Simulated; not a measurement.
# Si4Nb4Ir3, r2SCAN: a self-consistent calculation at fixed positions

Program: an electronic-structure code (development build), plane waves with its own PAW datasets. The cell is a crystal's, with a point defect. It was generated, and needn't be a real material.

## Input

Lengths are in Å, energies in eV and positions fractional. Keys for the starting density, mixing and convergence are left out.

```yaml
crystal:
  lattice:
    - [6.359576, 0.056526, 0.052733]
    - [0.03345, 3.837568, -0.018676]
    - [0.05984, -0.035814, 7.258495]
  atoms:
    - { symbol: Si, position: [0.729817, 0.246723, 0.383375] }
    - { symbol: Si, position: [0.775448, 0.767353, 0.877329] }
    - { symbol: Si, position: [0.173497, 0.257121, 0.130206] }
    - { symbol: Si, position: [0.273459, 0.746082, 0.630914] }
    - { symbol: Nb, position: [0.989639, 0.275591, 0.674277] }
    - { symbol: Nb, position: [0.507836, 0.777064, 0.175768] }
    - { symbol: Nb, position: [0.471611, 0.320225, 0.82944] }
    - { symbol: Nb, position: [0.024963, 0.71176, 0.338473] }
    - { symbol: Ir, position: [0.364194, 0.276407, 0.44512] }
    - { symbol: Ir, position: [0.149952, 0.751353, 0.937416] }
    - { symbol: Ir, position: [0.634921, 0.758553, 0.590357] }
kpoints:
  mp_grid: { grid: [3, 5, 3], shift: [0.5, 0.0, 0.5] }
magnetization:
  spin_polarized: false
scf:
  occupations: { method: fermi_dirac }
  lower_state_search: "off"
hamiltonian:
  pseudopotentials: { kind: paw }
  xc: r2scan
basis:
  ecutwfc: 500
```

## Result

- Free energy: -56663.4853 eV per cell, -5151.2259 eV per atom (its zero depends on the PAW datasets)
- Energy extrapolated to zero smearing: -56663.3811 eV per cell
- Valence electrons: 119
- k-points at the start of the run: 23
- Spin: not polarised

Electrons near each atom are the smooth valence density's integral over a sphere (radii in Å: Si 1.40, Nb 1.40, Ir 1.40). The spheres may overlap, only waves up to 11 Å⁻¹ are summed, and the values aren't ionic charges.

| Atom | Electrons |
|---|---|
| Si 1 | 3.87 |
| Si 2 | 3.86 |
| Si 3 | 3.90 |
| Si 4 | 4.51 |
| Nb 5 | 11.33 |
| Nb 6 | 11.18 |
| Nb 7 | 11.38 |
| Nb 8 | 11.38 |
| Ir 9 | 16.42 |
| Ir 10 | 16.44 |
| Ir 11 | 16.49 |

Long-wave Fourier components of the smooth valence density, as its integral over the cell times exp(-iG·r), in electrons:

| h k l | d, Å | Re | Im |
|---|---|---|---|
| 0 0 1 | 7.258 | -13.9 | 9.36 |
| 1 0 0 | 6.358 | -9.81 | -14.3 |
| 1 0 1 | 4.822 | 1.80 | -7.78 |
| 1 0 -1 | 4.743 | 10.8 | -10.4 |
| 0 1 0 | 3.837 | -6.86 | 12.8 |
| 0 0 2 | 3.629 | 4.78 | 6.04 |
| 0 1 -1 | 3.406 | -5.69 | 13.5 |
| 0 1 1 | 3.378 | 9.55 | 8.46 |
| 1 1 0 | 3.311 | -7.42 | 7.78 |
| 1 -1 0 | 3.260 | 6.83 | -2.06 |
| 2 0 0 | 3.179 | 17.4 | -10.1 |
| 1 0 2 | 3.174 | 13.1 | -1.41 |
| 1 0 -2 | 3.129 | -19.1 | -13.9 |
| 1 1 1 | 3.013 | 21.5 | 6.69 |

This state isn't known to be the ground state.
